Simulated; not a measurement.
# Os2Cr6, r2SCAN: a self-consistent calculation at fixed positions

Program: an electronic-structure code (development build), plane waves with its own PAW datasets. The cell is strained, with displaced atoms. It was generated, and needn't be a real material.

## Input

Lengths are in Å, energies in eV and positions fractional. Keys for the starting density, mixing and convergence are left out.

```yaml
crystal:
  lattice:
    - [4.715214, -0.077355, -0.039536]
    - [-0.077355, 4.779615, 0.142827]
    - [-0.039536, 0.142827, 4.767254]
  atoms:
    - { symbol: Os, position: [0.987451, 0.043891, 0.991762] }
    - { symbol: Os, position: [0.503829, 0.475372, 0.523556] }
    - { symbol: Cr, position: [0.264403, 0.009059, 0.509081] }
    - { symbol: Cr, position: [0.510433, 0.74139, 0.01979] }
    - { symbol: Cr, position: [0.748055, 0.048816, 0.526255] }
    - { symbol: Cr, position: [0.507763, 0.251397, 0.98041] }
    - { symbol: Cr, position: [0.962322, 0.537, 0.724772] }
    - { symbol: Cr, position: [0.994391, 0.497173, 0.241523] }
kpoints:
  mp_grid: { grid: [4, 4, 4], shift: [0.5, 0.0, 0.0] }
magnetization:
  spin_polarized: false
scf:
  occupations: { method: fermi_dirac }
  lower_state_search: "off"
hamiltonian:
  pseudopotentials: { kind: paw }
  xc: r2scan
basis:
  ecutwfc: 500
```

## Result

- Free energy: -43087.9910 eV per cell, -5385.9989 eV per atom (its zero depends on the PAW datasets)
- Energy extrapolated to zero smearing: -43087.8364 eV per cell
- Valence electrons: 116
- k-points at the start of the run: 32
- Spin: not polarised

Electrons near each atom are the smooth valence density's integral over a sphere (radii in Å: Os 1.40, Cr 1.40). The spheres may overlap, only waves up to 11 Å⁻¹ are summed, and the values aren't ionic charges.

| Atom | Electrons |
|---|---|
| Os 1 | 15.05 |
| Os 2 | 15.23 |
| Cr 3 | 13.71 |
| Cr 4 | 13.59 |
| Cr 5 | 13.95 |
| Cr 6 | 13.94 |
| Cr 7 | 13.85 |
| Cr 8 | 13.68 |

Long-wave Fourier components of the smooth valence density, as the integral over the cell of the density times exp(-iG·r), in electrons:

| h k l | d, Å | Re | Im |
|---|---|---|---|
| 0 1 0 | 4.771 | -1.31 | -7.14 |
| 0 0 1 | 4.760 | -1.11 | 4.98 |
| 1 0 0 | 4.713 | -1.52 | 5.86 |
| 0 1 1 | 3.475 | 1.60 | 3.67 |
| 1 -1 0 | 3.408 | -2.31 | -3.64 |
| 1 0 -1 | 3.375 | 3.27 | 2.87 |
| 1 0 1 | 3.324 | -3.06 | -0.02 |
| 1 1 0 | 3.301 | 1.57 | -1.57 |
| 0 1 -1 | 3.274 | -0.62 | 0.37 |
| 1 -1 -1 | 2.844 | -0.97 | 3.58 |
| 1 1 1 | 2.752 | -3.45 | -0.17 |
| 1 -1 1 | 2.703 | 9.26 | 7.31 |
| 1 1 -1 | 2.675 | 3.62 | -4.33 |
| 0 2 0 | 2.386 | 25.7 | -10.8 |

This state isn't known to be the ground state. Spin polarisation was switched off, and a magnetic state may lie much lower.
